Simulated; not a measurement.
# Cd4Er2, PBE: a self-consistent calculation at fixed positions

Program: an electronic-structure code (development build), plane waves with its own PAW datasets. The cell is a known structure type with other elements put in, then strained and with its atoms displaced. It was generated, and needn't be a real material.

## Input

Lengths are in Å, energies in eV and positions fractional. Keys for the starting density, mixing and convergence are left out.

```yaml
crystal:
  lattice:
    - [0.18567, 4.242949, 4.358924]
    - [4.243387, 0.103298, 4.441296]
    - [4.246216, 4.32815, 0.100469]
  atoms:
    - { symbol: Cd, position: [0.583089, 0.624785, 0.633212] }
    - { symbol: Cd, position: [0.114718, 0.589782, 0.659299] }
    - { symbol: Cd, position: [0.610544, 0.636753, 0.135634] }
    - { symbol: Cd, position: [0.603162, 0.135984, 0.618419] }
    - { symbol: Er, position: [0.004236, 0.006188, 0.013548] }
    - { symbol: Er, position: [0.230158, 0.238344, 0.265156] }
kpoints:
  mp_grid: { grid: [4, 4, 4], shift: [0.0, 0.0, 0.0] }
magnetization:
  spin_polarized: true
scf:
  occupations: { method: gaussian, width: 0.017 }
hamiltonian:
  pseudopotentials: { kind: paw }
  xc: pbe
basis:
  ecutwfc: 420
```

## Result

- Free energy: -57193.7081 eV per cell, -9532.2847 eV per atom (its zero depends on the PAW datasets)
- Energy extrapolated to zero smearing: -57193.7074 eV per cell
- Valence electrons: 124
- k-points at the start of the run: 36
- Spin: collinear
- Total spin moment of the cell: about -0.1 μB

Electrons near each atom are the smooth valence density's integral over a sphere (radii in Å: Cd 1.40, Er 1.40). The spheres may overlap, only waves up to 11 Å⁻¹ are summed, and the values aren't ionic charges. The spin moments are the program's own, from other spheres that don't overlap.

| Atom | Electrons | Spin moment, μB |
|---|---|---|
| Cd 1 | 18.78 | 0.00 |
| Cd 2 | 18.81 | 0.00 |
| Cd 3 | 18.79 | 0.00 |
| Cd 4 | 18.79 | 0.00 |
| Er 5 | 19.84 | -2.47 |
| Er 6 | 19.85 | 2.46 |

Long-wave Fourier components of the smooth valence density, as the integral over the cell of the density times exp(-iG·r), in electrons:

| h k l | d, Å | Re | Im |
|---|---|---|---|
| 1 1 1 | 5.051 | -9.08 | -7.88 |
| 0 0 1 | 4.895 | -5.42 | 5.93 |
| 0 1 0 | 4.885 | -6.74 | 2.23 |
| 1 0 0 | 4.760 | -8.00 | -0.19 |
| 1 1 0 | 4.347 | -0.88 | -4.75 |
| 1 0 1 | 4.231 | 8.21 | -2.03 |
| 0 1 1 | 4.146 | 1.84 | -1.90 |
| 1 2 1 | 3.067 | 28.4 | -1.42 |
| 2 1 1 | 3.036 | 29.7 | -3.49 |
| 1 1 2 | 3.030 | 28.6 | -3.81 |
| 0 1 -1 | 3.028 | 27.6 | 11.2 |
| 1 0 -1 | 2.938 | 28.1 | 3.55 |
| 1 -1 0 | 2.897 | 28.0 | 5.82 |
| 2 2 1 | 2.649 | 41.4 | -22.4 |

This state isn't known to be the ground state. An open f shell has many self-consistent states, and a run often ends in a higher one.
